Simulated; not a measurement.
# BrNC7H4, PBEsol: a self-consistent calculation at fixed positions

Program: an electronic-structure code (development build), plane waves with its own PAW datasets. The cell is strained, with displaced atoms. It was generated, and needn't be a real material.

## Input

Lengths are in Å, energies in eV and positions fractional. Keys for the starting density, mixing and convergence are left out.

```yaml
crystal:
  lattice:
    - [4.792787, 4.243279, 0.003198]
    - [4.76349, -4.210639, -0.033804]
    - [0.035794, -0.017814, -4.131084]
  atoms:
    - { symbol: Br, position: [0.265951, 0.276847, 0.991438] }
    - { symbol: "N", position: [0.588592, 0.590598, 0.166176] }
    - { symbol: C, position: [0.085755, 0.075941, 0.780167] }
    - { symbol: C, position: [0.149746, 0.883371, 0.706353] }
    - { symbol: C, position: [0.878901, 0.164512, 0.710629] }
    - { symbol: H, position: [0.310274, 0.82102, 0.786173] }
    - { symbol: H, position: [0.81901, 0.31665, 0.774752] }
    - { symbol: C, position: [0.046044, 0.75014, 0.576147] }
    - { symbol: C, position: [0.748169, 0.041665, 0.541282] }
    - { symbol: H, position: [0.09377, 0.59274, 0.49994] }
    - { symbol: H, position: [0.599934, 0.098018, 0.516327] }
    - { symbol: C, position: [0.827379, 0.816545, 0.455244] }
    - { symbol: C, position: [0.704961, 0.665366, 0.293775] }
kpoints:
  mp_grid: { grid: [3, 3, 4], shift: [0.0, 0.0, 0.0] }
magnetization:
  spin_polarized: false
scf:
  occupations: { method: fermi_dirac }
  lower_state_search: "off"
hamiltonian:
  pseudopotentials: { kind: paw }
  xc: pbesol
basis:
  ecutwfc: 420
```

## Result

- Free energy: -4900.1397 eV per cell, -376.9338 eV per atom (its zero depends on the PAW datasets)
- Energy extrapolated to zero smearing: -4900.1397 eV per cell
- Valence electrons: 44
- k-points at the start of the run: 19
- Spin: not polarised

Electrons near each atom are the smooth valence density's integral over a sphere (radii in Å: Br 1.40, N 1.02, C 1.06, H 0.66). The spheres may overlap, only waves up to 11 Å⁻¹ are summed, and the values aren't ionic charges.

| Atom | Electrons |
|---|---|
| Br 1 | 6.07 |
| N 2 | 5.48 |
| C 3 | 4.62 |
| C 4 | 5.17 |
| C 5 | 4.70 |
| H 6 | 0.84 |
| H 7 | 0.93 |
| C 8 | 4.80 |
| C 9 | 4.58 |
| H 10 | 0.90 |
| H 11 | 1.02 |
| C 12 | 4.39 |
| C 13 | 5.20 |

Long-wave Fourier components of the smooth valence density, as its integral over the cell times exp(-iG·r), in electrons:

| h k l | d, Å | Re | Im |
|---|---|---|---|
| 1 0 0 | 6.354 | 7.18 | 3.44 |
| 0 1 0 | 6.310 | 5.75 | 3.30 |
| 1 1 0 | 4.778 | 3.24 | -0.03 |
| 1 -1 0 | 4.227 | 11.6 | -0.81 |
| 0 0 1 | 4.131 | -4.91 | 5.48 |
| 0 1 1 | 3.479 | -0.41 | 2.69 |
| 1 0 1 | 3.465 | 0.43 | 2.36 |
| 1 0 -1 | 3.461 | -11.8 | -17.2 |
| 0 1 -1 | 3.433 | -11.0 | -16.8 |
| 2 0 0 | 3.177 | -5.15 | -5.61 |
| 0 2 0 | 3.155 | -4.44 | -5.57 |
| 1 1 1 | 3.143 | -3.64 | -0.34 |
| 1 1 -1 | 3.107 | -0.18 | -15.4 |
| 2 1 0 | 2.987 | 3.16 | 3.76 |

This state isn't known to be the ground state.
